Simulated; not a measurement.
# K2Sb2O4, r2SCAN: a self-consistent calculation at fixed positions

Program: an electronic-structure code (development build), plane waves with its own PAW datasets. The cell is a slab in vacuum. It was generated, and needn't be a real material.

## Input

Lengths are in Å, energies in eV and positions fractional. Keys for the starting density, mixing and convergence are left out.

```yaml
crystal:
  lattice:
    - [5.276689, 0.0, 0.0]
    - [2.024374, -5.653879, 0.0]
    - [0.0, 0.0, 14.245415]
  atoms:
    - { symbol: K, position: [0.968484, 0.073816, 0.295883] }
    - { symbol: K, position: [0.343315, 0.470852, 0.196315] }
    - { symbol: Sb, position: [0.701405, 0.834251, 0.092757] }
    - { symbol: Sb, position: [0.137564, 0.036756, 0.041431] }
    - { symbol: O, position: [0.01154, 0.55877, 0.352728] }
    - { symbol: O, position: [0.790903, 0.087947, 0.105018] }
    - { symbol: O, position: [0.31026, 0.006402, 0.145705] }
    - { symbol: O, position: [0.054245, 0.780519, 0.011574] }
kpoints:
  mp_grid: { grid: [4, 3, 1], shift: [0.0, 0.5, 0.0] }
magnetization:
  spin_polarized: false
scf:
  occupations: { method: fermi_dirac }
  lower_state_search: "off"
hamiltonian:
  pseudopotentials: { kind: paw }
  xc: r2scan
basis:
  ecutwfc: 500
```

## Result

- Free energy: -18351.3663 eV per cell, -2293.9208 eV per atom (its zero depends on the PAW datasets)
- Energy extrapolated to zero smearing: -18351.2627 eV per cell
- Valence electrons: 72
- k-points at the start of the run: 7
- Spin: not polarised

Electrons near each atom are the smooth valence density's integral over a sphere (radii in Å: K 1.40, Sb 1.40, O 0.95). The spheres may overlap, only waves up to 11 Å⁻¹ are summed, and the values aren't ionic charges.

| Atom | Electrons |
|---|---|
| K 1 | 7.80 |
| K 2 | 7.82 |
| Sb 3 | 13.75 |
| Sb 4 | 14.46 |
| O 5 | 5.32 |
| O 6 | 5.96 |
| O 7 | 5.95 |
| O 8 | 5.84 |

Long-wave Fourier components of the smooth valence density, as its integral over the cell times exp(-iG·r), in electrons:

| h k l | d, Å | Re | Im |
|---|---|---|---|
| 0 0 1 | 14.245 | 37.1 | -41.7 |
| 0 0 2 | 7.123 | 8.26 | -25.6 |
| 0 1 0 | 5.654 | 23.5 | 7.91 |
| 0 1 1 | 5.255 | 24.7 | -0.67 |
| 0 1 -1 | 5.255 | 22.8 | 17.1 |
| 1 0 0 | 4.968 | 17.4 | -4.24 |
| 0 0 3 | 4.748 | 8.91 | -21.7 |
| 1 0 1 | 4.691 | 1.45 | -9.06 |
| 1 0 -1 | 4.691 | 4.27 | 4.82 |
| 1 1 0 | 4.574 | 2.37 | 2.49 |
| 0 1 2 | 4.428 | 18.3 | -9.15 |
| 0 1 -2 | 4.428 | 9.55 | 27.1 |
| 1 1 1 | 4.355 | 5.57 | -2.54 |
| 1 1 -1 | 4.355 | -1.05 | -1.42 |

This state isn't known to be the ground state.
